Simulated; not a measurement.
# Rb2I6PtIr6Hf2B8, RPBE: a self-consistent calculation at fixed positions

Program: an electronic-structure code (development build), plane waves with its own PAW datasets. The cell is a stack of two films. It was generated, and needn't be a real material.

## Input

Lengths are in Å, energies in eV and positions fractional. Keys for the starting density, mixing and convergence are left out.

```yaml
crystal:
  lattice:
    - [7.785193, -0.217358, -0.034375]
    - [-4.080834, 6.559331, 0.094136]
    - [-0.047698, 0.123293, 11.337747]
  atoms:
    - { symbol: Rb, position: [0.951709, 0.191925, 0.48026] }
    - { symbol: Rb, position: [0.286761, 0.85708, 0.155937] }
    - { symbol: I, position: [0.781166, 0.845938, 0.166921] }
    - { symbol: I, position: [0.462111, 0.20508, 0.470207] }
    - { symbol: I, position: [0.459275, 0.682154, 0.470196] }
    - { symbol: I, position: [0.782123, 0.37395, 0.162639] }
    - { symbol: I, position: [0.951027, 0.697577, 0.471648] }
    - { symbol: I, position: [0.295556, 0.368308, 0.163626] }
    - { symbol: Pt, position: [0.619512, 0.526708, 0.316206] }
    - { symbol: Ir, position: [0.787848, 0.242844, 0.684308] }
    - { symbol: Ir, position: [0.459299, 0.978966, 0.841871] }
    - { symbol: Ir, position: [0.381293, 0.661958, 0.681732] }
    - { symbol: Ir, position: [0.631609, 0.576834, 0.834026] }
    - { symbol: Ir, position: [0.971745, 0.83929, 0.688909] }
    - { symbol: Ir, position: [0.033991, 0.162136, 0.835857] }
    - { symbol: Hf, position: [0.04245, 0.579113, 0.841512] }
    - { symbol: Hf, position: [0.38371, 0.238509, 0.684196] }
    - { symbol: B, position: [0.71613, 0.913982, 0.914286] }
    - { symbol: B, position: [0.704688, 0.905733, 0.75876] }
    - { symbol: B, position: [0.109239, 0.345299, 0.686529] }
    - { symbol: B, position: [0.663663, 0.299178, 0.843889] }
    - { symbol: B, position: [0.264233, 0.861935, 0.684981] }
    - { symbol: B, position: [0.316486, 0.475647, 0.839186] }
    - { symbol: B, position: [0.755701, 0.510959, 0.683284] }
    - { symbol: B, position: [0.150876, 0.95807, 0.83869] }
kpoints:
  mp_grid: { grid: [3, 3, 2], shift: [0.0, 0.5, 0.5] }
magnetization:
  spin_polarized: false
scf:
  occupations: { method: fermi_dirac }
  lower_state_search: "off"
hamiltonian:
  pseudopotentials: { kind: paw }
  xc: rpbe
basis:
  ecutwfc: 420
```

## Result

- Free energy: -168629.9742 eV per cell, -6745.1990 eV per atom (its zero depends on the PAW datasets)
- Energy extrapolated to zero smearing: -168629.7327 eV per cell
- Valence electrons: 316
- k-points at the start of the run: 9
- Spin: not polarised

Electrons near each atom are the smooth valence density's integral over a sphere (radii in Å: Rb 1.40, I 1.40, Pt 1.40, Ir 1.40, Hf 1.40, B 1.15). The spheres may overlap, only waves up to 11 Å⁻¹ are summed, and the values aren't ionic charges.

| Atom | Electrons |
|---|---|
| Rb 1 | 7.55 |
| Rb 2 | 7.45 |
| I 3 | 15.08 |
| I 4 | 15.25 |
| I 5 | 15.24 |
| I 6 | 15.09 |
| I 7 | 15.12 |
| I 8 | 15.08 |
| Pt 9 | 16.97 |
| Ir 10 | 16.12 |
| Ir 11 | 16.07 |
| Ir 12 | 16.28 |
| Ir 13 | 16.07 |
| Ir 14 | 16.25 |
| Ir 15 | 16.15 |
| Hf 16 | 23.85 |
| Hf 17 | 24.12 |
| B 18 | 2.55 |
| B 19 | 2.79 |
| B 20 | 3.01 |
| B 21 | 2.85 |
| B 22 | 2.86 |
| B 23 | 2.87 |
| B 24 | 2.91 |
| B 25 | 2.86 |

Long-wave Fourier components of the smooth valence density, as its integral over the cell times exp(-iG·r), in electrons:

| h k l | d, Å | Re | Im |
|---|---|---|---|
| 0 0 1 | 11.335 | -20.1 | 75.2 |
| 1 -1 0 | 6.831 | 18.0 | -26.6 |
| 1 0 0 | 6.495 | -17.4 | 8.56 |
| 0 1 0 | 6.442 | -35.1 | 0.42 |
| 1 -1 -1 | 5.900 | -14.5 | 38.8 |
| 1 -1 1 | 5.803 | -10.0 | -7.32 |
| 0 0 2 | 5.668 | -70.0 | -1.38 |
| 0 1 1 | 5.655 | 8.53 | 14.3 |
| 1 0 1 | 5.648 | 46.3 | 17.2 |
| 1 0 -1 | 5.624 | -3.97 | -9.93 |
| 0 1 -1 | 5.547 | -3.54 | -14.7 |
| 1 -1 -2 | 4.402 | -15.1 | 16.4 |
| 1 -1 2 | 4.322 | -8.49 | -5.17 |
| 0 1 2 | 4.303 | -9.45 | -2.32 |

This state isn't known to be the ground state.
